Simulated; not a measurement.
# TlPd3, a composed functional: a self-consistent calculation at fixed positions

Program: an electronic-structure code (development build), plane waves with its own PAW datasets. The cell matches entry 1522856 of the Crystallography Open Database, at 0.962 times its volume per atom.

## Input

Lengths are in Å, energies in eV and positions fractional. Keys for the starting density, mixing and convergence are left out.

```yaml
crystal:
  lattice:
    - [-2.04602554, 2.04602554, 3.69972346]
    - [2.04602554, -2.04602554, 3.69972346]
    - [2.04602554, 2.04602554, -3.69972346]
  atoms:
    - { symbol: Tl, position: [0.0, 0.0, 0.0] }
    - { symbol: Pd, position: [0.75, 0.25, 0.5] }
    - { symbol: Pd, position: [0.25, 0.75, 0.5] }
    - { symbol: Pd, position: [0.5, 0.5, 0.0] }
kpoints:
  mp_grid: { grid: [5, 5, 6], shift: [0.5, 0.5, 0.5] }
magnetization:
  spin_polarized: false
scf:
  occupations: { method: fermi_dirac }
  lower_state_search: "off"
hamiltonian:
  pseudopotentials: { kind: paw }
  xc:
    exchange: { pbe: { weight: 1.0, kappa: 1.066, mu: 0.1216 } }
    correlation: pbe
basis:
  ecutwfc: 420
```

## Result

- Free energy: -31972.7015 eV per cell, -7993.1754 eV per atom (its zero depends on the PAW datasets)
- Energy extrapolated to zero smearing: -31972.6727 eV per cell
- Valence electrons: 67
- k-points at the start of the run: 45
- Spin: not polarised

Electrons near each atom are the smooth valence density's integral over a sphere (radii in Å: Tl 1.40, Pd 1.40). The spheres may overlap, only waves up to 11 Å⁻¹ are summed, and the values aren't ionic charges.

| Atom | Electrons |
|---|---|
| Tl 1 | 11.55 |
| Pd 2 | 17.41 |
| Pd 3 | 17.41 |
| Pd 4 | 17.40 |

Long-wave Fourier components of the smooth valence density, as its integral over the cell times exp(-iG·r), in electrons:

| h k l | d, Å | Re | Im |
|---|---|---|---|
| 1 1 -1 | 3.700 | -5.04 | 0.00 |
| 0 1 0 | 3.581 | -5.01 | 0.00 |
| 0 1 -1 | 3.581 | -5.01 | 0.00 |
| 1 0 0 | 3.581 | -5.01 | 0.00 |
| 1 0 -1 | 3.581 | -5.01 | 0.00 |
| 0 0 1 | 2.893 | -4.67 | 0.00 |
| 1 -1 0 | 2.893 | -4.68 | 0.00 |
| 0 2 -1 | 2.279 | 31.2 | 0.00 |
| 1 1 0 | 2.279 | 31.2 | 0.00 |
| 1 1 -2 | 2.279 | 31.2 | 0.00 |
| 2 0 -1 | 2.279 | 31.2 | 0.00 |
| 1 2 -2 | 2.112 | -3.81 | 0.00 |
| 1 2 -1 | 2.112 | -3.81 | 0.00 |
| 2 1 -2 | 2.112 | -3.81 | 0.00 |

This state isn't known to be the ground state.
